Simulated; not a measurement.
# Ge2Tb2Ti2, PBE: a self-consistent calculation at fixed positions

Program: an electronic-structure code (development build), plane waves with its own PAW datasets. The cell is strained, with displaced atoms. It was generated, and needn't be a real material.

## Input

Lengths are in Å, energies in eV and positions fractional. Keys for the starting density, mixing and convergence are left out.

```yaml
crystal:
  lattice:
    - [4.01701, -0.025664, 0.069116]
    - [-0.025664, 3.968971, 0.022397]
    - [0.130654, 0.042339, 7.711762]
  atoms:
    - { symbol: Ge, position: [0.235, 0.237499, 0.220627] }
    - { symbol: Ge, position: [0.756842, 0.736763, 0.772768] }
    - { symbol: Tb, position: [0.29159, 0.240404, 0.652522] }
    - { symbol: Tb, position: [0.787503, 0.79409, 0.383018] }
    - { symbol: Ti, position: [0.794032, 0.236483, 0.007407] }
    - { symbol: Ti, position: [0.256377, 0.739569, 0.012201] }
kpoints:
  mp_grid: { grid: [5, 5, 3], shift: [0.5, 0.0, 0.5] }
magnetization:
  spin_polarized: false
scf:
  occupations: { method: fermi_dirac }
  lower_state_search: "off"
hamiltonian:
  pseudopotentials: { kind: paw }
  xc: pbe
basis:
  ecutwfc: 420
```

## Result

- Free energy: -33469.8806 eV per cell, -5578.3134 eV per atom (its zero depends on the PAW datasets)
- Energy extrapolated to zero smearing: -33469.0453 eV per cell
- Valence electrons: 90
- k-points at the start of the run: 38
- Spin: not polarised

Electrons near each atom are the smooth valence density's integral over a sphere (radii in Å: Ge 1.40, Tb 1.40, Ti 1.40). The spheres may overlap, only waves up to 11 Å⁻¹ are summed, and the values aren't ionic charges.

| Atom | Electrons |
|---|---|
| Ge 1 | 13.29 |
| Ge 2 | 13.21 |
| Tb 3 | 16.92 |
| Tb 4 | 16.92 |
| Ti 5 | 11.02 |
| Ti 6 | 11.05 |

Long-wave Fourier components of the smooth valence density, as its integral over the cell times exp(-iG·r), in electrons:

| h k l | d, Å | Re | Im |
|---|---|---|---|
| 0 0 1 | 7.708 | 3.44 | 1.30 |
| 1 0 0 | 4.015 | 3.32 | -0.20 |
| 0 1 0 | 3.969 | 4.79 | -0.49 |
| 0 0 2 | 3.854 | -7.09 | -2.30 |
| 1 0 1 | 3.612 | -0.41 | -8.47 |
| 0 1 1 | 3.545 | -4.45 | -5.74 |
| 0 1 -1 | 3.512 | -1.36 | 1.18 |
| 1 0 -1 | 3.512 | 4.17 | 2.55 |
| 1 -1 0 | 2.841 | 27.1 | -0.89 |
| 1 0 2 | 2.829 | -25.5 | 9.15 |
| 1 1 0 | 2.804 | -25.4 | 4.46 |
| 0 1 2 | 2.781 | -26.0 | 6.39 |
| 0 1 -2 | 2.749 | 26.2 | 2.54 |
| 1 0 -2 | 2.734 | 28.1 | -0.67 |

This state isn't known to be the ground state.
